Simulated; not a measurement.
# Sb2Be4Br2Sr2P, PBE: a self-consistent calculation at fixed positions

Program: an electronic-structure code (development build), plane waves with its own PAW datasets. The cell is a crystal's, with a point defect. It was generated, and needn't be a real material.

## Input

Lengths are in Å, energies in eV and positions fractional. Keys for the starting density, mixing and convergence are left out.

```yaml
crystal:
  lattice:
    - [5.741734, 0.092193, 0.105381]
    - [2.768369, -6.465794, -0.004026]
    - [-0.103159, -0.049939, -5.904272]
  atoms:
    - { symbol: Sb, position: [0.081585, 0.83973, 0.733395] }
    - { symbol: Sb, position: [0.903342, 0.17539, 0.25956] }
    - { symbol: Be, position: [0.263149, 0.999767, 0.012083] }
    - { symbol: Be, position: [0.73473, 0.0048, 0.518915] }
    - { symbol: Be, position: [0.766681, 0.985061, 0.014247] }
    - { symbol: Be, position: [0.256939, 0.997109, 0.475901] }
    - { symbol: Br, position: [0.735659, 0.515025, 0.752542] }
    - { symbol: Br, position: [0.281223, 0.490017, 0.254421] }
    - { symbol: Sr, position: [0.396774, 0.204265, 0.739558] }
    - { symbol: Sr, position: [0.614074, 0.788563, 0.26056] }
    - { symbol: P, position: [0.874209, 0.201895, 0.665942] }
kpoints:
  mp_grid: { grid: [4, 3, 3], shift: [0.5, 0.0, 0.5] }
magnetization:
  spin_polarized: false
scf:
  occupations: { method: fermi_dirac }
  lower_state_search: "off"
hamiltonian:
  pseudopotentials: { kind: paw }
  xc: pbe
basis:
  ecutwfc: 420
```

## Result

- Free energy: -26741.9152 eV per cell, -2431.0832 eV per atom (its zero depends on the PAW datasets)
- Energy extrapolated to zero smearing: -26741.8642 eV per cell
- Valence electrons: 77
- k-points at the start of the run: 18
- Spin: not polarised

Electrons near each atom are the smooth valence density's integral over a sphere (radii in Å: Sb 1.40, Be 1.31, Br 1.40, Sr 1.40, P 1.39). The spheres may overlap, only waves up to 11 Å⁻¹ are summed, and the values aren't ionic charges.

| Atom | Electrons |
|---|---|
| Sb 1 | 13.49 |
| Sb 2 | 13.44 |
| Be 3 | 1.90 |
| Be 4 | 2.59 |
| Be 5 | 2.02 |
| Be 6 | 2.21 |
| Br 7 | 6.30 |
| Br 8 | 6.05 |
| Sr 9 | 8.36 |
| Sr 10 | 8.32 |
| P 11 | 5.35 |

Long-wave Fourier components of the smooth valence density, as its integral over the cell times exp(-iG·r), in electrons:

| h k l | d, Å | Re | Im |
|---|---|---|---|
| 0 1 0 | 6.509 | 13.1 | -4.03 |
| 0 0 1 | 5.901 | -5.17 | 2.91 |
| 1 0 0 | 5.311 | 10.1 | 3.86 |
| 1 1 0 | 5.190 | 13.1 | -1.31 |
| 0 1 1 | 4.408 | -6.98 | 3.15 |
| 0 1 -1 | 4.337 | 3.67 | -0.81 |
| 1 0 -1 | 4.027 | -10.5 | -3.09 |
| 1 1 -1 | 3.947 | 5.86 | -1.39 |
| 1 0 1 | 3.873 | 7.05 | 1.70 |
| 1 1 1 | 3.849 | -10.0 | 1.70 |
| 1 -1 0 | 3.514 | 3.70 | 1.81 |
| 1 2 0 | 3.410 | 3.43 | -2.19 |
| 0 2 0 | 3.254 | -10.6 | -0.85 |
| 1 -1 -1 | 3.067 | -30.4 | -0.84 |

This state isn't known to be the ground state.
